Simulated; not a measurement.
# Rh2, PBE: a self-consistent calculation at fixed positions

Program: an electronic-structure code (development build), plane waves with its own PAW datasets. The cell is strained, with displaced atoms. It was generated, and needn't be a real material.

## Input

Lengths are in Å, energies in eV and positions fractional. Keys for the starting density, mixing and convergence are left out.

```yaml
crystal:
  lattice:
    - [-1.915701, -0.025651, 1.931516]
    - [1.899068, -0.036773, 1.914883]
    - [-0.011122, 3.93138, -0.062423]
  atoms:
    - { symbol: Rh, position: [0.874913, 0.981075, 0.942926] }
    - { symbol: Rh, position: [0.571104, 0.437223, 0.534281] }
kpoints:
  mp_grid: { grid: [7, 7, 5], shift: [0.0, 0.0, 0.5] }
magnetization:
  spin_polarized: false
scf:
  occupations: { method: fermi_dirac }
  lower_state_search: "off"
hamiltonian:
  pseudopotentials: { kind: paw }
  xc: pbe
basis:
  ecutwfc: 420
```

## Result

- Free energy: -12804.0597 eV per cell, -6402.0298 eV per atom (its zero depends on the PAW datasets)
- Energy extrapolated to zero smearing: -12804.0118 eV per cell
- Valence electrons: 34
- k-points at the start of the run: 123
- Spin: not polarised

Electrons near each atom are the smooth valence density's integral over a sphere (radii in Å: Rh 1.40). The spheres may overlap, only waves up to 11 Å⁻¹ are summed, and the values aren't ionic charges.

| Atom | Electrons |
|---|---|
| Rh 1 | 16.73 |
| Rh 2 | 16.73 |

Long-wave Fourier components of the smooth valence density, as its integral over the cell times exp(-iG·r), in electrons:

| h k l | d, Å | Re | Im |
|---|---|---|---|
| 0 0 1 | 3.930 | -0.52 | 7.24 |
| 1 0 0 | 2.720 | -1.91 | 11.1 |
| 0 1 0 | 2.696 | 0.68 | -2.58 |
| 1 0 -1 | 2.256 | 14.8 | 1.46 |
| 0 1 -1 | 2.251 | 14.1 | 2.64 |
| 1 0 1 | 2.217 | 9.20 | 2.26 |
| 0 1 1 | 2.196 | 14.2 | 4.85 |
| 0 0 2 | 1.965 | 10.7 | 1.55 |
| 1 1 0 | 1.922 | 10.1 | 4.58 |
| 1 -1 0 | 1.907 | 8.93 | -0.78 |
| 1 1 -1 | 1.749 | -0.69 | 1.87 |
| 1 -1 1 | 1.720 | 0.14 | 8.88 |
| 1 -1 -1 | 1.712 | 0.72 | 4.50 |
| 1 1 1 | 1.705 | -3.34 | 6.15 |

This state isn't known to be the ground state.
